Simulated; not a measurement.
# F6BrPb2, a composed functional: a self-consistent calculation at fixed positions

Program: an electronic-structure code (development build), plane waves with its own PAW datasets. The cell is a known structure type with other elements put in, then strained and with its atoms displaced. It was generated, and needn't be a real material.

## Input

Lengths are in Å, energies in eV and positions fractional. Keys for the starting density, mixing and convergence are left out.

```yaml
crystal:
  lattice:
    - [0.021044, 4.414212, 4.31856]
    - [4.397701, -0.023169, 4.362773]
    - [4.40832, 4.469044, -0.033788]
  atoms:
    - { symbol: F, position: [0.795718, 0.22573, 0.202829] }
    - { symbol: F, position: [0.217406, 0.795111, 0.213537] }
    - { symbol: F, position: [0.169112, 0.830786, 0.786972] }
    - { symbol: F, position: [0.822107, 0.196134, 0.785671] }
    - { symbol: F, position: [0.173113, 0.196629, 0.803786] }
    - { symbol: F, position: [0.754937, 0.803876, 0.199479] }
    - { symbol: Br, position: [0.029797, 0.031799, 0.983511] }
    - { symbol: Pb, position: [0.250483, 0.250247, 0.250217] }
    - { symbol: Pb, position: [0.746355, 0.802936, 0.713717] }
kpoints:
  mp_grid: { grid: [4, 4, 4], shift: [0.5, 0.0, 0.0] }
magnetization:
  spin_polarized: false
scf:
  occupations: { method: methfessel_paxton, width: 0.1721 }
  lower_state_search: "off"
hamiltonian:
  pseudopotentials: { kind: paw }
  xc: { exchange: rpbe, correlation: lda }
basis:
  ecutwfc: 420
```

## Result

- Free energy: -31767.3281 eV per cell, -3529.7031 eV per atom (its zero depends on the PAW datasets)
- Energy extrapolated to zero smearing: -31767.3274 eV per cell
- Valence electrons: 77
- k-points at the start of the run: 32
- Spin: not polarised

Electrons near each atom are the smooth valence density's integral over a sphere (radii in Å: F 0.96, Br 1.40, Pb 1.40). The spheres may overlap, only waves up to 11 Å⁻¹ are summed, and the values aren't ionic charges.

| Atom | Electrons |
|---|---|
| F 1 | 6.76 |
| F 2 | 6.73 |
| F 3 | 6.79 |
| F 4 | 6.78 |
| F 5 | 7.17 |
| F 6 | 6.69 |
| Br 7 | 10.24 |
| Pb 8 | 11.80 |
| Pb 9 | 11.81 |

Long-wave Fourier components of the smooth valence density, as its integral over the cell times exp(-iG·r), in electrons:

| h k l | d, Å | Re | Im |
|---|---|---|---|
| 0 0 1 | 5.119 | 12.5 | -0.01 |
| 0 1 0 | 5.103 | 20.3 | -1.86 |
| 1 1 1 | 5.067 | 12.4 | -0.72 |
| 1 0 0 | 5.035 | 16.3 | 0.16 |
| 1 0 1 | 4.453 | -1.76 | 2.96 |
| 0 1 1 | 4.392 | -1.08 | 2.41 |
| 1 1 0 | 4.357 | -0.79 | -2.57 |
| 0 1 -1 | 3.142 | 9.53 | -7.37 |
| 1 1 2 | 3.138 | 9.06 | 3.84 |
| 1 -1 0 | 3.116 | 11.5 | 4.15 |
| 1 2 1 | 3.097 | 9.85 | -4.84 |
| 1 0 -1 | 3.090 | 11.0 | -6.37 |
| 2 1 1 | 3.087 | 10.7 | -2.79 |
| 1 0 2 | 2.694 | 3.18 | 2.30 |

This state isn't known to be the ground state.
